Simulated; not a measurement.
# Na6Al2P4, PBE: a self-consistent calculation at fixed positions

Program: an electronic-structure code (development build), plane waves with its own PAW datasets. The cell matches entry 8103898 of the Crystallography Open Database, at 1.035 times its volume per atom.

## Input

Lengths are in Å, energies in eV and positions fractional. Keys for the starting density, mixing and convergence are left out.

```yaml
crystal:
  lattice:
    - [0.0, 0.0, 6.147605]
    - [6.851691, 0.0, 0.0]
    - [3.425846, 6.673646, -3.073802]
  atoms:
    - { symbol: Na, position: [0.25, 0.5, 0.0] }
    - { symbol: Na, position: [0.75, 0.5, 0.0] }
    - { symbol: Al, position: [0.25, 0.0, 0.0] }
    - { symbol: Al, position: [0.75, 0.0, 0.0] }
    - { symbol: P, position: [0.10055, 0.09575, 0.2011] }
    - { symbol: P, position: [0.89945, 0.90425, 0.7989] }
    - { symbol: P, position: [0.39945, 0.29685, 0.7989] }
    - { symbol: P, position: [0.60055, 0.70315, 0.2011] }
    - { symbol: Na, position: [0.30794, 0.00409, 0.61588] }
    - { symbol: Na, position: [0.69206, 0.99591, 0.38412] }
    - { symbol: Na, position: [0.19206, 0.61997, 0.38412] }
    - { symbol: Na, position: [0.80794, 0.38003, 0.61588] }
kpoints:
  mp_grid: { grid: [3, 3, 3], shift: [0.0, 0.0, 0.0] }
magnetization:
  spin_polarized: false
scf:
  occupations: { method: fermi_dirac }
  lower_state_search: "off"
hamiltonian:
  pseudopotentials: { kind: paw }
  xc: pbe
basis:
  ecutwfc: 420
```

## Result

- Free energy: -13022.5919 eV per cell, -1085.2160 eV per atom (its zero depends on the PAW datasets)
- Energy extrapolated to zero smearing: -13022.5916 eV per cell
- Valence electrons: 80
- k-points at the start of the run: 8
- Spin: not polarised

Electrons near each atom are the smooth valence density's integral over a sphere (radii in Å: Na 1.40, Al 1.40, P 1.39). The spheres may overlap, only waves up to 11 Å⁻¹ are summed, and the values aren't ionic charges.

| Atom | Electrons |
|---|---|
| Na 1 | 8.32 |
| Na 2 | 8.32 |
| Al 3 | 2.21 |
| Al 4 | 2.21 |
| P 5 | 4.52 |
| P 6 | 4.52 |
| P 7 | 4.52 |
| P 8 | 4.52 |
| Na 9 | 8.24 |
| Na 10 | 8.24 |
| Na 11 | 8.24 |
| Na 12 | 8.24 |

Long-wave Fourier components of the smooth valence density, as the integral over the cell of the density times exp(-iG·r), in electrons:

| h k l | d, Å | Re | Im |
|---|---|---|---|
| 0 0 1 | 6.674 | 1.38 | 0.00 |
| 0 1 0 | 6.096 | -3.44 | 0.00 |
| 0 1 1 | 6.096 | -3.44 | 0.00 |
| 1 -1 0 | 3.774 | -7.59 | 0.00 |
| 1 -1 -2 | 3.774 | 7.59 | 0.00 |
| 1 1 1 | 3.774 | 7.59 | 0.00 |
| 1 1 -1 | 3.774 | -7.59 | 0.00 |
| 0 1 2 | 3.731 | -23.6 | 0.00 |
| 0 1 -1 | 3.731 | -23.6 | 0.00 |
| 0 2 1 | 3.426 | -11.7 | 0.00 |
| 0 0 2 | 3.337 | 11.1 | 0.00 |
| 2 0 -1 | 3.074 | 20.2 | 0.00 |
| 0 2 0 | 3.048 | 26.7 | 0.00 |
| 0 2 2 | 3.048 | 26.7 | 0.00 |

This state isn't known to be the ground state.
